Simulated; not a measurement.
# Cu3V2O8, a composed functional: a self-consistent calculation at fixed positions

Program: an electronic-structure code (development build), plane waves with its own PAW datasets. The cell matches entry 9011233 of the Crystallography Open Database, at 0.971 times its volume per atom.

## Input

Lengths are in Å, energies in eV and positions fractional. Keys for the starting density, mixing and convergence are left out.

```yaml
crystal:
  lattice:
    - [5.14521274, 0.0, 0.0]
    - [1.97954039, 4.91931255, 0.0]
    - [0.14726637, 2.40411947, 5.97414058]
  atoms:
    - { symbol: Cu, position: [0.0, 0.0, 0.0] }
    - { symbol: Cu, position: [0.2859, 0.21618, 0.31047] }
    - { symbol: Cu, position: [0.7141, 0.78382, 0.68953] }
    - { symbol: V, position: [0.3712, 0.3538, 0.78267] }
    - { symbol: V, position: [0.6288, 0.6462, 0.21733] }
    - { symbol: O, position: [0.8601, 0.313, 0.3408] }
    - { symbol: O, position: [0.1399, 0.687, 0.6592] }
    - { symbol: O, position: [0.31, 0.6289, 0.1652] }
    - { symbol: O, position: [0.69, 0.3711, 0.8348] }
    - { symbol: O, position: [0.2365, 0.1929, 0.0267] }
    - { symbol: O, position: [0.7635, 0.8071, 0.9733] }
    - { symbol: O, position: [0.386, 0.1686, 0.607] }
    - { symbol: O, position: [0.614, 0.8314, 0.393] }
kpoints:
  mp_grid: { grid: [4, 4, 3], shift: [0.0, 0.5, 0.5] }
magnetization:
  spin_polarized: false
scf:
  occupations: { method: fermi_dirac }
  lower_state_search: "off"
hamiltonian:
  pseudopotentials: { kind: paw }
  xc: { exchange: r2scan, correlation: pbe }
basis:
  ecutwfc: 500
```

## Result

- Free energy: -30275.0038 eV per cell, -2328.8464 eV per atom (its zero depends on the PAW datasets)
- Energy extrapolated to zero smearing: -30274.8904 eV per cell
- Valence electrons: 131
- k-points at the start of the run: 24
- Spin: not polarised

Electrons near each atom are the smooth valence density's integral over a sphere (radii in Å: Cu 1.40, V 1.40, O 0.95). The spheres may overlap, only waves up to 11 Å⁻¹ are summed, and the values aren't ionic charges.

| Atom | Electrons |
|---|---|
| Cu 1 | 19.04 |
| Cu 2 | 18.98 |
| Cu 3 | 18.98 |
| V 4 | 14.89 |
| V 5 | 14.89 |
| O 6 | 5.78 |
| O 7 | 5.78 |
| O 8 | 5.77 |
| O 9 | 5.77 |
| O 10 | 5.81 |
| O 11 | 5.81 |
| O 12 | 5.80 |
| O 13 | 5.80 |

Long-wave Fourier components of the smooth valence density, as the integral over the cell of the density times exp(-iG·r), in electrons:

| h k l | d, Å | Re | Im |
|---|---|---|---|
| 0 0 1 | 5.974 | 10.9 | 0.00 |
| 1 0 0 | 4.735 | -9.33 | 0.00 |
| 0 1 0 | 4.564 | 8.59 | 0.00 |
| 0 1 1 | 4.534 | -2.22 | 0.00 |
| 1 1 0 | 4.209 | -24.0 | 0.00 |
| 1 0 -1 | 3.962 | 31.7 | 0.00 |
| 1 1 1 | 3.892 | 2.51 | 0.00 |
| 1 0 1 | 3.502 | 2.58 | 0.00 |
| 1 1 -1 | 3.117 | 47.8 | 0.00 |
| 0 1 -1 | 3.110 | 20.1 | 0.00 |
| 0 1 2 | 3.081 | 55.6 | 0.00 |
| 0 0 2 | 2.987 | -19.0 | 0.00 |
| 1 -1 -1 | 2.881 | 13.0 | 0.00 |
| 1 -1 0 | 2.787 | 52.7 | 0.00 |

This state isn't known to be the ground state.
